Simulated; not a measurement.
# Ni2Os2Cs, HSE06: a self-consistent calculation at fixed positions

Program: an electronic-structure code (development build), plane waves with its own PAW datasets. The cell is a known structure type with other elements put in, at an estimated volume. It was generated, and needn't be a real material.

## Input

Lengths are in Å, energies in eV and positions fractional. Keys for the starting density, mixing and convergence are left out.

```yaml
crystal:
  lattice:
    - [0.0, 3.781015, 0.0]
    - [3.781015, 0.0, 0.0]
    - [1.890507, 1.890507, -6.557606]
  atoms:
    - { symbol: Ni, position: [0.75, 0.25, 0.5], spin: 2.0 }
    - { symbol: Ni, position: [0.25, 0.75, 0.5], spin: -2.0 }
    - { symbol: Os, position: [0.36, 0.36, 0.28], spin: 2.0 }
    - { symbol: Os, position: [0.64, 0.64, 0.72], spin: -2.0 }
    - { symbol: Cs, position: [0.0, 0.0, 0.0], spin: 0.0 }
kpoints:
  mp_grid: { grid: [5, 5, 3], shift: [0, 0, 0] }
magnetization:
  spin_polarized: true
scf:
  occupations: { method: fermi_dirac, width: 0.1186 }
hamiltonian:
  pseudopotentials: { kind: paw }
  xc: hse06
basis:
  ecutwfc: 420
```

## Result

- Free energy: -40115.2726 eV per cell, -8023.0545 eV per atom (its zero depends on the PAW datasets)
- Energy extrapolated to zero smearing: -40115.2431 eV per cell
- Valence electrons: 77
- k-points at the start of the run: 38
- Spin: collinear
- Total spin moment of the cell: about 7.2 μB

Electrons near each atom are the smooth valence density's integral over a sphere (radii in Å: Ni 1.38, Os 1.40, Cs 1.40). The spheres may overlap, only waves up to 11 Å⁻¹ are summed, and the values aren't ionic charges. The spin moments are the program's own, from other spheres that don't overlap.

| Atom | Electrons | Spin moment, μB |
|---|---|---|
| Ni 1 | 18.17 | 1.31 |
| Ni 2 | 18.17 | 1.31 |
| Os 3 | 14.81 | 1.87 |
| Os 4 | 14.81 | 1.87 |
| Cs 5 | 6.80 | 0.08 |

Long-wave Fourier components of the smooth valence density, as its integral over the cell times exp(-iG·r), in electrons:

| h k l | d, Å | Re | Im |
|---|---|---|---|
| 0 0 1 | 6.558 | -32.1 | 0.00 |
| 0 1 0 | 3.633 | -9.56 | 0.00 |
| 0 1 1 | 3.633 | -9.56 | 0.00 |
| 1 0 0 | 3.633 | -9.56 | 0.00 |
| 1 0 1 | 3.633 | -9.56 | 0.00 |
| 0 0 2 | 3.279 | 13.4 | 0.00 |
| 0 1 2 | 2.860 | 17.7 | 0.00 |
| 0 1 -1 | 2.860 | 17.7 | 0.00 |
| 1 0 2 | 2.860 | 17.7 | 0.00 |
| 1 0 -1 | 2.860 | 17.7 | 0.00 |
| 1 1 1 | 2.674 | -7.36 | 0.00 |
| 1 -1 0 | 2.674 | -7.36 | 0.00 |
| 1 1 2 | 2.476 | 23.5 | 0.00 |
| 1 1 0 | 2.476 | 23.5 | 0.00 |

This state isn't known to be the ground state.
